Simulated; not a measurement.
# FeF6Rb2Na, r2SCAN +U: a self-consistent calculation at fixed positions

Program: an electronic-structure code (development build), plane waves with its own PAW datasets. The cell is strained, with displaced atoms. It was generated, and needn't be a real material.

## Input

Lengths are in Å, energies in eV and positions fractional. Keys for the starting density, mixing and convergence are left out.

```yaml
crystal:
  lattice:
    - [0.140489, 4.124513, 4.468108]
    - [4.396429, 0.21599, 4.392607]
    - [4.427655, 4.080238, 0.184764]
  atoms:
    - { symbol: Fe, position: [0.006711, 0.998298, 0.00196] }
    - { symbol: F, position: [0.779416, 0.229317, 0.226703] }
    - { symbol: F, position: [0.232811, 0.769527, 0.228913] }
    - { symbol: F, position: [0.230483, 0.775792, 0.775253] }
    - { symbol: F, position: [0.77474, 0.220065, 0.771854] }
    - { symbol: F, position: [0.226654, 0.22907, 0.772924] }
    - { symbol: F, position: [0.770426, 0.772512, 0.223194] }
    - { symbol: Rb, position: [0.249273, 0.257926, 0.239373] }
    - { symbol: Rb, position: [0.750709, 0.749301, 0.756257] }
    - { symbol: Na, position: [0.50042, 0.503671, 0.502525] }
kpoints:
  mp_grid: { grid: [4, 4, 4], shift: [0.5, 0.5, 0.5] }
magnetization:
  spin_polarized: true
scf:
  occupations: { method: fermi_dirac, width: 0.0412 }
hamiltonian:
  pseudopotentials: { kind: paw }
  xc: r2scan
  hubbard:
    projectors: all-electron-ortho-atomic
    sites:
      - { species: Fe, l: d, u_eff: 4.91 }
      - { species: F, l: p, u_eff: 0.0 }
    v: [{ species: [Fe, F], l: [d, p], v: 0.84, r_cut: 2.172 }]
basis:
  ecutwfc: 500
```

## Result

- Free energy: -17399.8268 eV per cell, -1739.9827 eV per atom (its zero depends on the PAW datasets)
- Energy extrapolated to zero smearing: -17399.8268 eV per cell
- Valence electrons: 85
- k-points at the start of the run: 32
- Spin: collinear
- Total spin moment of the cell: about 5.0 μB

Electrons near each atom are the smooth valence density's integral over a sphere (radii in Å: Fe 1.40, F 0.96, Rb 1.40, Na 1.40). The spheres may overlap, only waves up to 11 Å⁻¹ are summed, and the values aren't ionic charges. The spin moments are the program's own, from other spheres that don't overlap.

| Atom | Electrons | Spin moment, μB |
|---|---|---|
| Fe 1 | 16.18 | 3.97 |
| F 2 | 6.75 | 0.08 |
| F 3 | 6.80 | 0.10 |
| F 4 | 6.76 | 0.08 |
| F 5 | 6.78 | 0.10 |
| F 6 | 6.75 | 0.09 |
| F 7 | 6.75 | 0.08 |
| Rb 8 | 7.48 | 0.00 |
| Rb 9 | 7.47 | 0.00 |
| Na 10 | 8.44 | 0.00 |

Long-wave Fourier components of the smooth valence density, as its integral over the cell times exp(-iG·r), in electrons:

| h k l | d, Å | Re | Im |
|---|---|---|---|
| 1 1 1 | 5.078 | 10.2 | -0.31 |
| 1 0 0 | 4.860 | 11.2 | -0.60 |
| 0 0 1 | 4.789 | 12.0 | -0.03 |
| 0 1 0 | 4.731 | 10.9 | 0.34 |
| 0 1 1 | 4.338 | 21.8 | 0.55 |
| 1 1 0 | 4.330 | 21.6 | -0.87 |
| 1 0 1 | 3.986 | 21.6 | -0.86 |
| 1 2 1 | 3.101 | 16.2 | -0.02 |
| 1 0 -1 | 3.030 | 16.1 | -0.30 |
| 2 1 1 | 3.028 | 15.7 | -2.36 |
| 1 1 2 | 2.996 | 15.7 | -0.06 |
| 1 -1 0 | 2.878 | 15.4 | 0.64 |
| 0 1 -1 | 2.847 | 15.2 | -0.38 |
| 2 2 1 | 2.667 | 2.39 | -0.56 |

This state isn't known to be the ground state.
